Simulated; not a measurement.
# Na8O16Co4Ge4, r2SCAN: a self-consistent calculation at fixed positions

Program: an electronic-structure code (development build), plane waves with its own PAW datasets. The cell is strained, with displaced atoms. It was generated, and needn't be a real material.

## Input

Lengths are in Å, energies in eV and positions fractional. Keys for the starting density, mixing and convergence are left out.

```yaml
crystal:
  lattice:
    - [10.922661, 0.066898, -0.00447]
    - [0.044018, 7.24198, -0.230104]
    - [-0.002351, -0.179713, 5.630812]
  atoms:
    - { symbol: Na, position: [0.238748, 0.268929, 0.324898] }
    - { symbol: Na, position: [0.730266, 0.250879, 0.335288] }
    - { symbol: Na, position: [0.488061, 0.748384, 0.662189] }
    - { symbol: Na, position: [0.999104, 0.753517, 0.67099] }
    - { symbol: O, position: [0.461494, 0.249366, 0.390234] }
    - { symbol: O, position: [0.968038, 0.215688, 0.379423] }
    - { symbol: O, position: [0.214197, 0.723561, 0.634941] }
    - { symbol: O, position: [0.728408, 0.715696, 0.657384] }
    - { symbol: O, position: [0.199273, 0.552155, 0.13088] }
    - { symbol: O, position: [0.724721, 0.567629, 0.159966] }
    - { symbol: O, position: [0.452805, 0.072769, 0.838578] }
    - { symbol: O, position: [0.967843, 0.049497, 0.848171] }
    - { symbol: O, position: [0.184652, 0.94508, 0.174182] }
    - { symbol: O, position: [0.693042, 0.954203, 0.184575] }
    - { symbol: O, position: [0.425828, 0.436166, 0.763789] }
    - { symbol: O, position: [0.93968, 0.447293, 0.785539] }
    - { symbol: Na, position: [0.502286, 0.472009, 0.185096] }
    - { symbol: Na, position: [0.993269, 0.485112, 0.185016] }
    - { symbol: Na, position: [0.247174, 0.98792, 0.829826] }
    - { symbol: Na, position: [0.764529, 0.983236, 0.805984] }
    - { symbol: Co, position: [0.009626, 0.00261, 0.195882] }
    - { symbol: Co, position: [0.492088, 0.99658, 0.174863] }
    - { symbol: Co, position: [0.255463, 0.484325, 0.806674] }
    - { symbol: Co, position: [0.7511, 0.499823, 0.818772] }
    - { symbol: O, position: [0.414999, 0.769309, 0.305382] }
    - { symbol: O, position: [0.905043, 0.769658, 0.292868] }
    - { symbol: O, position: [0.159076, 0.269936, 0.709274] }
    - { symbol: O, position: [0.666526, 0.27835, 0.711528] }
    - { symbol: Ge, position: [0.008196, 0.25537, 0.678922] }
    - { symbol: Ge, position: [0.516225, 0.210087, 0.664664] }
    - { symbol: Ge, position: [0.262851, 0.754915, 0.282282] }
    - { symbol: Ge, position: [0.751056, 0.731734, 0.30105] }
kpoints:
  mp_grid: { grid: [2, 3, 3], shift: [0.0, 0.0, 0.0] }
magnetization:
  spin_polarized: false
scf:
  occupations: { method: gaussian, width: 0.0994 }
  lower_state_search: "off"
hamiltonian:
  pseudopotentials: { kind: paw }
  xc: r2scan
basis:
  ecutwfc: 500
```

## Result

- Free energy: -58739.3613 eV per cell, -1835.6050 eV per atom (its zero depends on the PAW datasets)
- Energy extrapolated to zero smearing: -58739.2469 eV per cell
- Valence electrons: 292
- k-points at the start of the run: 10
- Spin: not polarised

Electrons near each atom are the smooth valence density's integral over a sphere (radii in Å: Na 1.40, O 0.95, Co 1.39, Ge 1.40). The spheres may overlap, only waves up to 11 Å⁻¹ are summed, and the values aren't ionic charges.

| Atom | Electrons |
|---|---|
| Na 1 | 8.32 |
| Na 2 | 8.36 |
| Na 3 | 8.33 |
| Na 4 | 8.35 |
| O 5 | 5.79 |
| O 6 | 5.79 |
| O 7 | 5.60 |
| O 8 | 5.67 |
| O 9 | 5.73 |
| O 10 | 6.19 |
| O 11 | 5.88 |
| O 12 | 5.67 |
| O 13 | 5.76 |
| O 14 | 5.64 |
| O 15 | 5.66 |
| O 16 | 5.83 |
| Na 17 | 8.39 |
| Na 18 | 8.42 |
| Na 19 | 8.56 |
| Na 20 | 8.50 |
| Co 21 | 16.68 |
| Co 22 | 16.33 |
| Co 23 | 16.81 |
| Co 24 | 16.82 |
| O 25 | 5.83 |
| O 26 | 5.79 |
| O 27 | 5.86 |
| O 28 | 5.79 |
| Ge 29 | 15.46 |
| Ge 30 | 15.43 |
| Ge 31 | 14.63 |
| Ge 32 | 15.95 |

Long-wave Fourier components of the smooth valence density, as the integral over the cell of the density times exp(-iG·r), in electrons:

| h k l | d, Å | Re | Im |
|---|---|---|---|
| 1 0 0 | 10.922 | 1.35 | -1.63 |
| 0 1 0 | 7.231 | -0.15 | -2.40 |
| 1 1 0 | 6.063 | -3.51 | -1.89 |
| 1 -1 0 | 5.996 | 0.68 | -3.80 |
| 0 0 1 | 5.622 | 1.50 | 1.10 |
| 2 0 0 | 5.461 | -1.27 | 1.07 |
| 1 0 -1 | 4.999 | 2.31 | -3.42 |
| 1 0 1 | 4.998 | 2.04 | -0.96 |
| 0 1 -1 | 4.582 | -29.1 | 36.0 |
| 2 1 0 | 4.383 | 28.1 | -40.8 |
| 2 -1 0 | 4.332 | 50.6 | 35.1 |
| 0 1 1 | 4.308 | 33.9 | -24.3 |
| 1 1 -1 | 4.237 | 2.01 | -0.03 |
| 1 -1 1 | 4.213 | -2.78 | -3.79 |

This state isn't known to be the ground state. Spin polarisation was switched off, and a magnetic state may lie much lower.
